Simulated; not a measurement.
# Mn2Se2, HSE06: a self-consistent calculation at fixed positions

Program: an electronic-structure code (development build), plane waves with its own PAW datasets. The cell is strained, with displaced atoms. It was generated, and needn't be a real material.

## Input

Lengths are in Å, energies in eV and positions fractional. Keys for the starting density, mixing and convergence are left out.

```yaml
crystal:
  lattice:
    - [-2.816194, 5.569916, 2.707287]
    - [2.95269, 0.063175, 2.717433]
    - [2.977608, 2.846537, 0.038256]
  atoms:
    - { symbol: Mn, position: [0.008187, 0.000611, 0.986744], spin: 4.5 }
    - { symbol: Mn, position: [0.498381, 0.502561, 0.999307], spin: -4.5 }
    - { symbol: Se, position: [0.256861, 0.740474, 0.51362] }
    - { symbol: Se, position: [0.747774, 0.257504, 0.489575] }
kpoints:
  mp_grid: { grid: [3, 6, 6], shift: [0, 0, 0] }
magnetization:
  spin_polarized: true
scf:
  occupations: { method: fermi_dirac }
hamiltonian:
  pseudopotentials: { kind: paw }
  xc: hse06
basis:
  ecutwfc: 420
```

## Result

- Free energy: -18740.9728 eV per cell, -4685.2432 eV per atom (its zero depends on the PAW datasets)
- Energy extrapolated to zero smearing: -18740.9728 eV per cell
- Valence electrons: 62
- k-points at the start of the run: 56
- Spin: collinear
- Total spin moment of the cell: about 0.0 μB

Electrons near each atom are the smooth valence density's integral over a sphere (radii in Å: Mn 1.40, Se 1.40). The spheres may overlap, only waves up to 11 Å⁻¹ are summed, and the values aren't ionic charges. The spin moments are the program's own, from other spheres that don't overlap.

| Atom | Electrons | Spin moment, μB |
|---|---|---|
| Mn 1 | 13.68 | 4.51 |
| Mn 2 | 13.72 | -4.52 |
| Se 3 | 15.11 | 0.00 |
| Se 4 | 15.08 | 0.00 |

Long-wave Fourier components of the smooth valence density, as its integral over the cell times exp(-iG·r), in electrons:

| h k l | d, Å | Re | Im |
|---|---|---|---|
| 1 0 0 | 6.401 | -0.86 | -0.80 |
| 0 1 1 | 3.542 | -0.58 | 1.02 |
| 1 0 1 | 3.390 | 2.45 | 0.13 |
| 1 1 1 | 3.301 | -1.56 | 0.72 |
| 0 1 0 | 3.278 | -1.25 | 0.12 |
| 0 0 1 | 3.241 | -1.49 | 1.18 |
| 1 -1 0 | 3.207 | -1.41 | 0.25 |
| 2 0 0 | 3.201 | -1.47 | -0.22 |
| 1 -1 -1 | 2.930 | 41.7 | -1.34 |
| 2 0 1 | 2.799 | 40.3 | -0.75 |
| 1 1 0 | 2.695 | 39.4 | -0.76 |
| 2 -1 0 | 2.580 | 2.12 | -1.35 |
| 1 0 -1 | 2.563 | -1.02 | -1.31 |
| 2 1 1 | 2.560 | 1.54 | -0.35 |

This state isn't known to be the ground state.
